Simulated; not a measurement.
# SnB2O6Mg, PBE: a self-consistent calculation at fixed positions

Program: an electronic-structure code (development build), plane waves with its own PAW datasets. The cell is strained, with displaced atoms. It was generated, and needn't be a real material.

## Input

Lengths are in Å, energies in eV and positions fractional. Keys for the starting density, mixing and convergence are left out.

```yaml
crystal:
  lattice:
    - [2.185452, 4.050726, 0.013939]
    - [-2.290759, 4.111525, -0.096124]
    - [-2.139287, 1.340603, 4.988583]
  atoms:
    - { symbol: Sn, position: [0.495298, 0.986786, 0.503709] }
    - { symbol: B, position: [0.272296, 0.452114, 0.813401] }
    - { symbol: B, position: [0.746607, 0.52018, 0.192182] }
    - { symbol: O, position: [0.525687, 0.235918, 0.747844] }
    - { symbol: O, position: [0.250202, 0.780185, 0.731788] }
    - { symbol: O, position: [0.987889, 0.506164, 0.743336] }
    - { symbol: O, position: [0.497517, 0.745158, 0.278386] }
    - { symbol: O, position: [0.765448, 0.220106, 0.250203] }
    - { symbol: O, position: [0.030336, 0.496044, 0.255732] }
    - { symbol: Mg, position: [0.010243, 0.003082, 0.001841] }
kpoints:
  mp_grid: { grid: [5, 5, 4], shift: [0.5, 0.0, 0.0] }
magnetization:
  spin_polarized: false
scf:
  occupations: { method: fermi_dirac }
  lower_state_search: "off"
hamiltonian:
  pseudopotentials: { kind: paw }
  xc: pbe
basis:
  ecutwfc: 420
```

## Result

- Free energy: -11667.0684 eV per cell, -1166.7068 eV per atom (its zero depends on the PAW datasets)
- Energy extrapolated to zero smearing: -11667.0684 eV per cell
- Valence electrons: 66
- k-points at the start of the run: 51
- Spin: not polarised

Electrons near each atom are the smooth valence density's integral over a sphere (radii in Å: Sn 1.40, B 1.15, O 0.95, Mg 1.40). The spheres may overlap, only waves up to 11 Å⁻¹ are summed, and the values aren't ionic charges.

| Atom | Electrons |
|---|---|
| Sn 1 | 12.55 |
| B 2 | 6.77 |
| B 3 | 6.51 |
| O 4 | 6.06 |
| O 5 | 5.96 |
| O 6 | 6.06 |
| O 7 | 6.02 |
| O 8 | 6.01 |
| O 9 | 5.99 |
| Mg 10 | 9.46 |

Long-wave Fourier components of the smooth valence density, as the integral over the cell of the density times exp(-iG·r), in electrons:

| h k l | d, Å | Re | Im |
|---|---|---|---|
| 0 0 1 | 5.052 | -3.10 | 0.18 |
| 1 1 0 | 3.958 | -1.56 | -1.62 |
| 0 1 1 | 3.788 | -2.06 | -1.65 |
| 1 0 0 | 3.787 | -1.45 | -0.63 |
| 0 1 0 | 3.589 | 6.01 | 0.42 |
| 1 1 1 | 3.564 | 6.04 | 0.93 |
| 1 0 -1 | 3.409 | 6.61 | 1.20 |
| 1 1 -1 | 2.803 | 22.6 | 1.46 |
| 1 0 1 | 2.755 | 23.3 | -0.47 |
| 0 1 2 | 2.672 | 21.6 | 0.19 |
| 0 0 2 | 2.526 | -11.7 | -0.08 |
| 0 1 -1 | 2.470 | -0.70 | -2.43 |
| 1 1 2 | 2.411 | -0.18 | -2.23 |
| 1 0 -2 | 2.352 | -0.81 | 0.35 |

This state isn't known to be the ground state.
